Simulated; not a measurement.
# NbAg3, PBE: a self-consistent calculation at fixed positions

Program: an electronic-structure code (development build), plane waves with its own PAW datasets. The cell is a known structure type with other elements put in, at an estimated volume. It was generated, and needn't be a real material.

## Input

Lengths are in Å, energies in eV and positions fractional. Keys for the starting density, mixing and convergence are left out.

```yaml
crystal:
  lattice:
    - [4.11811223, 0.0, 0.0]
    - [0.0, 4.11811223, 0.0]
    - [0.0, 0.0, 4.11811223]
  atoms:
    - { symbol: Nb, position: [0.0, 0.0, 0.0], spin: 1, spin_axis: [1.0, 0.0, 0.0] }
    - { symbol: Ag, position: [0.0, 0.5, 0.5] }
    - { symbol: Ag, position: [0.5, 0.0, 0.5] }
    - { symbol: Ag, position: [0.5, 0.5, 0.0] }
kpoints:
  mp_grid: { grid: [5, 5, 5], shift: [0.0, 0.0, 0.0] }
magnetization:
  noncollinear: true
  spin_orbit: false
  spin_spiral: { q: [0.0, 0.0, 0.0] }
scf:
  occupations: { method: cold, width: 0.0876 }
hamiltonian:
  pseudopotentials: { kind: paw }
  xc: pbe
basis:
  ecutwfc: 420
```

## Result

- Free energy: -27321.7849 eV per cell, -6830.4462 eV per atom (its zero depends on the PAW datasets)
- Energy extrapolated to zero smearing: -27321.7828 eV per cell
- Valence electrons: 70
- k-points at the start of the run: 10
- Spin: spinor wavefunctions

Electrons near each atom are the smooth valence density's integral over a sphere (radii in Å: Nb 1.40, Ag 1.40). The spheres may overlap, only waves up to 11 Å⁻¹ are summed, and the values aren't ionic charges. The spin moments are the program's own, under a smooth weight round each atom that overlaps its neighbours', so an atom can show some of a neighbour's spin and they needn't add up to the total. Each is in the spiral's frame at its atom.

| Atom | Electrons | Spin moment (x, y, z), μB |
|---|---|---|
| Nb 1 | 11.15 | 1.33, 0.00, 0.00 |
| Ag 2 | 18.21 | 0.17, 0.00, 0.00 |
| Ag 3 | 18.21 | 0.17, 0.00, 0.00 |
| Ag 4 | 18.21 | 0.17, 0.00, 0.00 |

Long-wave Fourier components of the smooth valence density, as its integral over the cell times exp(-iG·r), in electrons:

| h k l | d, Å | Re | Im |
|---|---|---|---|
| 0 0 1 | 4.118 | -6.20 | 0.00 |
| 0 1 0 | 4.118 | -6.20 | 0.00 |
| 1 0 0 | 4.118 | -6.20 | 0.00 |
| 0 1 1 | 2.912 | -5.83 | 0.00 |
| 0 1 -1 | 2.912 | -5.83 | 0.00 |
| 1 0 1 | 2.912 | -5.83 | 0.00 |
| 1 0 -1 | 2.912 | -5.83 | 0.00 |
| 1 1 0 | 2.912 | -5.83 | 0.00 |
| 1 -1 0 | 2.912 | -5.83 | 0.00 |
| 1 1 1 | 2.378 | 35.7 | 0.00 |
| 1 1 -1 | 2.378 | 35.7 | 0.00 |
| 1 -1 1 | 2.378 | 35.7 | 0.00 |
| 1 -1 -1 | 2.378 | 35.7 | 0.00 |
| 0 0 2 | 2.059 | 29.9 | 0.00 |

This state isn't known to be the ground state.
